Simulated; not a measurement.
# DyPb3, PBE: a self-consistent calculation at fixed positions

Program: an electronic-structure code (development build), plane waves with its own PAW datasets. The cell is a known structure type with other elements put in, then strained and with its atoms displaced. It was generated, and needn't be a real material.

## Input

Lengths are in Å, energies in eV and positions fractional. Keys for the starting density, mixing and convergence are left out.

```yaml
crystal:
  lattice:
    - [4.729638, -0.041038, -0.038693]
    - [-0.041038, 4.812333, 0.019042]
    - [-0.038693, 0.019042, 4.937729]
  atoms:
    - { symbol: Dy, position: [0.019513, 0.015766, 0.011214] }
    - { symbol: Pb, position: [0.003747, 0.499947, 0.508756] }
    - { symbol: Pb, position: [0.501551, 0.016798, 0.486189] }
    - { symbol: Pb, position: [0.502776, 0.493353, 0.00114] }
kpoints:
  mp_grid: { grid: [4, 4, 4], shift: [0.5, 0.5, 0.0] }
magnetization:
  spin_polarized: false
scf:
  occupations: { method: fermi_dirac }
  lower_state_search: "off"
hamiltonian:
  pseudopotentials: { kind: paw }
  xc: pbe
basis:
  ecutwfc: 420
```

## Result

- Free energy: -46322.5248 eV per cell, -11580.6312 eV per atom (its zero depends on the PAW datasets)
- Energy extrapolated to zero smearing: -46322.1310 eV per cell
- Valence electrons: 62
- k-points at the start of the run: 32
- Spin: not polarised

Electrons near each atom are the smooth valence density's integral over a sphere (radii in Å: Dy 1.40, Pb 1.40). The spheres may overlap, only waves up to 11 Å⁻¹ are summed, and the values aren't ionic charges.

| Atom | Electrons |
|---|---|
| Dy 1 | 17.89 |
| Pb 2 | 12.06 |
| Pb 3 | 12.07 |
| Pb 4 | 12.08 |

Long-wave Fourier components of the smooth valence density, as its integral over the cell times exp(-iG·r), in electrons:

| h k l | d, Å | Re | Im |
|---|---|---|---|
| 0 0 1 | 4.937 | 5.61 | -1.58 |
| 0 1 0 | 4.812 | 5.43 | -3.18 |
| 1 0 0 | 4.729 | 5.42 | -1.94 |
| 0 1 1 | 3.459 | 5.06 | -2.96 |
| 1 0 -1 | 3.442 | 5.21 | -1.72 |
| 0 1 -1 | 3.433 | 5.39 | 1.28 |
| 1 -1 0 | 3.402 | 5.28 | -1.42 |
| 1 0 1 | 3.388 | 4.97 | -1.13 |
| 1 1 0 | 3.344 | 4.93 | -1.65 |
| 1 -1 -1 | 2.824 | 33.1 | 0.49 |
| 1 -1 1 | 2.780 | 32.3 | -0.88 |
| 1 1 -1 | 2.776 | 32.2 | -2.75 |
| 1 1 1 | 2.761 | 31.8 | -4.05 |
| 0 0 2 | 2.469 | 28.3 | -1.25 |

This state isn't known to be the ground state.
